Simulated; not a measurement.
# Mn4TbLi, PBE +U: a self-consistent calculation at fixed positions

Program: an electronic-structure code (development build), plane waves with its own PAW datasets. The cell is a known structure type with other elements put in, at an estimated volume. It was generated, and needn't be a real material.

## Input

Lengths are in Å, energies in eV and positions fractional. Keys for the starting density, mixing and convergence are left out.

```yaml
crystal:
  lattice:
    - [4.05840255, 0.0, 0.0]
    - [-2.02920078, 3.51468103, 0.0]
    - [0.0, 0.0, 6.46027606]
  atoms:
    - { symbol: Mn, position: [0.6667, 0.3333, 0.22249] }
    - { symbol: Mn, position: [0.6666, 0.3333, 0.77751] }
    - { symbol: Mn, position: [0.3333, 0.6667, 0.30839] }
    - { symbol: Mn, position: [0.3334, 0.6667, 0.69161] }
    - { symbol: Tb, position: [0.0, 0.0, 0.0] }
    - { symbol: Li, position: [0.0, 0.0, 0.5] }
kpoints:
  mp_grid: { grid: [5, 5, 3], shift: [0.0, 0.0, 0.5] }
magnetization:
  spin_polarized: true
scf:
  occupations: { method: fermi_dirac, width: 0.0685 }
hamiltonian:
  pseudopotentials: { kind: paw }
  xc: pbe
  hubbard:
    projectors: all-electron-ortho-atomic
    sites:
      - { species: Mn, l: d, u_eff: 2.13 }
      - { species: Tb, l: f, u_eff: 4.67 }
basis:
  ecutwfc: 420
```

## Result

- Free energy: -25735.0209 eV per cell, -4289.1701 eV per atom (its zero depends on the PAW datasets)
- Energy extrapolated to zero smearing: -25734.9886 eV per cell
- Valence electrons: 82
- k-points at the start of the run: 38 (the crystal's symmetry wasn't imposed)
- Spin: collinear
- Total spin moment of the cell: about 6.3 μB

Electrons near each atom are the smooth valence density's integral over a sphere (radii in Å: Mn 1.40, Tb 1.40, Li 1.40). The spheres may overlap, only waves up to 11 Å⁻¹ are summed, and the values aren't ionic charges. The spin moments are the program's own, from other spheres that don't overlap.

| Atom | Electrons | Spin moment, μB |
|---|---|---|
| Mn 1 | 14.61 | 3.25 |
| Mn 2 | 14.63 | -3.19 |
| Mn 3 | 14.53 | -3.53 |
| Mn 4 | 14.53 | 3.51 |
| Tb 5 | 17.06 | 6.07 |
| Li 6 | 3.11 | -0.01 |

Long-wave Fourier components of the smooth valence density, as its integral over the cell times exp(-iG·r), in electrons:

| h k l | d, Å | Re | Im |
|---|---|---|---|
| 0 0 1 | 6.460 | 8.93 | 0.00 |
| 0 1 0 | 3.515 | -7.58 | -0.05 |
| 1 0 0 | 3.515 | -7.60 | 0.05 |
| 1 -1 0 | 3.515 | -7.60 | -0.05 |
| 0 0 2 | 3.230 | -22.3 | 0.00 |
| 0 1 1 | 3.087 | 11.8 | -9.68 |
| 0 1 -1 | 3.087 | 11.7 | -9.67 |
| 1 0 1 | 3.087 | 11.7 | 9.66 |
| 1 0 -1 | 3.087 | 11.8 | 9.69 |
| 1 -1 1 | 3.087 | 11.8 | -9.67 |
| 1 -1 -1 | 3.087 | 11.7 | -9.68 |
| 0 1 2 | 2.378 | 25.7 | 3.04 |
| 0 1 -2 | 2.378 | 25.6 | 3.03 |
| 1 0 2 | 2.378 | 25.6 | -3.03 |

This state isn't known to be the ground state. An open f shell has many self-consistent states, and a run often ends in a higher one.
